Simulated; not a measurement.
# Sn2P2Zn2, r2SCAN: a self-consistent calculation at fixed positions

Program: an electronic-structure code (development build), plane waves with its own PAW datasets. The cell is a known structure type with other elements put in, at an estimated volume, with no exact symmetry. It was generated, and needn't be a real material.

## Input

Lengths are in Å, energies in eV and positions fractional. Keys for the starting density, mixing and convergence are left out.

```yaml
crystal:
  lattice:
    - [2.15114787, 3.63381981, -0.04305796]
    - [-2.17856864, 3.64965135, -0.01049599]
    - [-0.06820826, -0.06476763, 8.91593646]
  atoms:
    - { symbol: Sn, position: [0.344379, 0.341324, 0.258729] }
    - { symbol: Sn, position: [0.621771, 0.706486, 0.750948] }
    - { symbol: P, position: [0.018305, 0.98083, 0.999393] }
    - { symbol: P, position: [0.010207, 0.008302, 0.496292] }
    - { symbol: Zn, position: [0.296561, 0.354224, 0.74873] }
    - { symbol: Zn, position: [0.641292, 0.713982, 0.255575] }
kpoints:
  mp_grid: { grid: [5, 5, 2], shift: [0.5, 0.0, 0.0] }
magnetization:
  spin_polarized: false
scf:
  occupations: { method: fermi_dirac }
  lower_state_search: "off"
hamiltonian:
  pseudopotentials: { kind: paw }
  xc: r2scan
basis:
  ecutwfc: 500
```

## Result

- Free energy: -20242.0852 eV per cell, -3373.6809 eV per atom (its zero depends on the PAW datasets)
- Energy extrapolated to zero smearing: -20242.0263 eV per cell
- Valence electrons: 62
- k-points at the start of the run: 26
- Spin: not polarised

Electrons near each atom are the smooth valence density's integral over a sphere (radii in Å: Sn 1.40, P 1.39, Zn 1.40). The spheres may overlap, only waves up to 11 Å⁻¹ are summed, and the values aren't ionic charges.

| Atom | Electrons |
|---|---|
| Sn 1 | 12.30 |
| Sn 2 | 12.30 |
| P 3 | 3.93 |
| P 4 | 3.97 |
| Zn 5 | 11.39 |
| Zn 6 | 11.41 |

Long-wave Fourier components of the smooth valence density, as its integral over the cell times exp(-iG·r), in electrons:

| h k l | d, Å | Re | Im |
|---|---|---|---|
| 0 0 1 | 8.914 | -1.11 | -0.06 |
| 0 0 2 | 4.457 | -34.7 | 1.98 |
| 0 1 0 | 3.734 | -10.5 | 3.04 |
| 1 0 0 | 3.709 | -15.7 | -3.45 |
| 1 1 0 | 3.641 | -14.3 | 0.29 |
| 0 1 1 | 3.451 | 0.01 | -0.46 |
| 1 0 -1 | 3.450 | -1.42 | -1.41 |
| 0 1 -1 | 3.437 | 0.66 | 1.66 |
| 1 0 1 | 3.400 | 2.34 | 1.72 |
| 1 1 -1 | 3.389 | -1.30 | 0.45 |
| 1 1 1 | 3.354 | 2.07 | -0.52 |
| 0 0 3 | 2.971 | 2.27 | -0.27 |
| 1 0 -2 | 2.880 | 20.5 | 3.05 |
| 0 1 2 | 2.870 | 16.1 | -2.81 |

This state isn't known to be the ground state.
